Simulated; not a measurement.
# Si4Pt4La2, r2SCAN: a self-consistent calculation at fixed positions

Program: an electronic-structure code (development build), plane waves with its own PAW datasets. The cell is strained, with displaced atoms. It was generated, and needn't be a real material.

## Input

Lengths are in Å, energies in eV and positions fractional. Keys for the starting density, mixing and convergence are left out.

```yaml
crystal:
  lattice:
    - [-2.327743, 6.527862, 5.080244]
    - [4.418917, -0.052868, -0.034008]
    - [2.222007, 2.129973, -5.066195]
  atoms:
    - { symbol: Si, position: [0.183802, 0.392785, 0.447459] }
    - { symbol: Si, position: [0.684968, 0.392657, 0.944321] }
    - { symbol: Si, position: [0.295714, 0.618288, 0.068575] }
    - { symbol: Si, position: [0.808818, 0.609699, 0.545487] }
    - { symbol: Pt, position: [0.382573, 0.245974, 0.903018] }
    - { symbol: Pt, position: [0.868031, 0.244544, 0.374881] }
    - { symbol: Pt, position: [0.128113, 0.750582, 0.623599] }
    - { symbol: Pt, position: [0.632919, 0.770107, 0.124225] }
    - { symbol: La, position: [0.996898, 0.992748, 0.997214] }
    - { symbol: La, position: [0.499343, 0.005774, 0.503197] }
kpoints:
  mp_grid: { grid: [3, 5, 4], shift: [0.5, 0.5, 0.5] }
magnetization:
  spin_polarized: false
scf:
  occupations: { method: fermi_dirac, width: 0.0398 }
  lower_state_search: "off"
hamiltonian:
  pseudopotentials: { kind: paw }
  xc: r2scan
basis:
  ecutwfc: 500
```

## Result

- Free energy: -65243.2239 eV per cell, -6524.3224 eV per atom (its zero depends on the PAW datasets)
- Energy extrapolated to zero smearing: -65243.2094 eV per cell
- Valence electrons: 110
- k-points at the start of the run: 30
- Spin: not polarised

Electrons near each atom are the smooth valence density's integral over a sphere (radii in Å: Si 1.40, Pt 1.40, La 1.40). The spheres may overlap, only waves up to 11 Å⁻¹ are summed, and the values aren't ionic charges.

| Atom | Electrons |
|---|---|
| Si 1 | 3.54 |
| Si 2 | 3.62 |
| Si 3 | 3.48 |
| Si 4 | 3.60 |
| Pt 5 | 17.11 |
| Pt 6 | 17.18 |
| Pt 7 | 17.15 |
| Pt 8 | 17.15 |
| La 9 | 8.16 |
| La 10 | 8.15 |

Long-wave Fourier components of the smooth valence density, as its integral over the cell times exp(-iG·r), in electrons:

| h k l | d, Å | Re | Im |
|---|---|---|---|
| 1 0 0 | 7.965 | -0.42 | 1.47 |
| 0 0 1 | 5.309 | 1.54 | -2.13 |
| 1 0 -1 | 5.052 | -45.1 | -1.10 |
| 1 -1 -1 | 4.071 | 7.99 | -0.26 |
| 0 1 0 | 4.025 | 8.40 | 0.10 |
| 2 0 0 | 3.983 | 4.29 | -0.24 |
| 1 0 1 | 3.974 | 5.01 | 0.29 |
| 1 -1 0 | 3.888 | -1.96 | -0.41 |
| 0 1 1 | 3.835 | -0.37 | -2.05 |
| 2 0 -1 | 3.666 | -0.66 | -1.01 |
| 2 -1 -1 | 3.446 | 0.32 | -0.55 |
| 1 1 0 | 3.355 | -0.37 | 2.80 |
| 2 -1 0 | 3.130 | -32.1 | 1.57 |
| 1 1 1 | 3.055 | -31.6 | 3.58 |

This state isn't known to be the ground state.
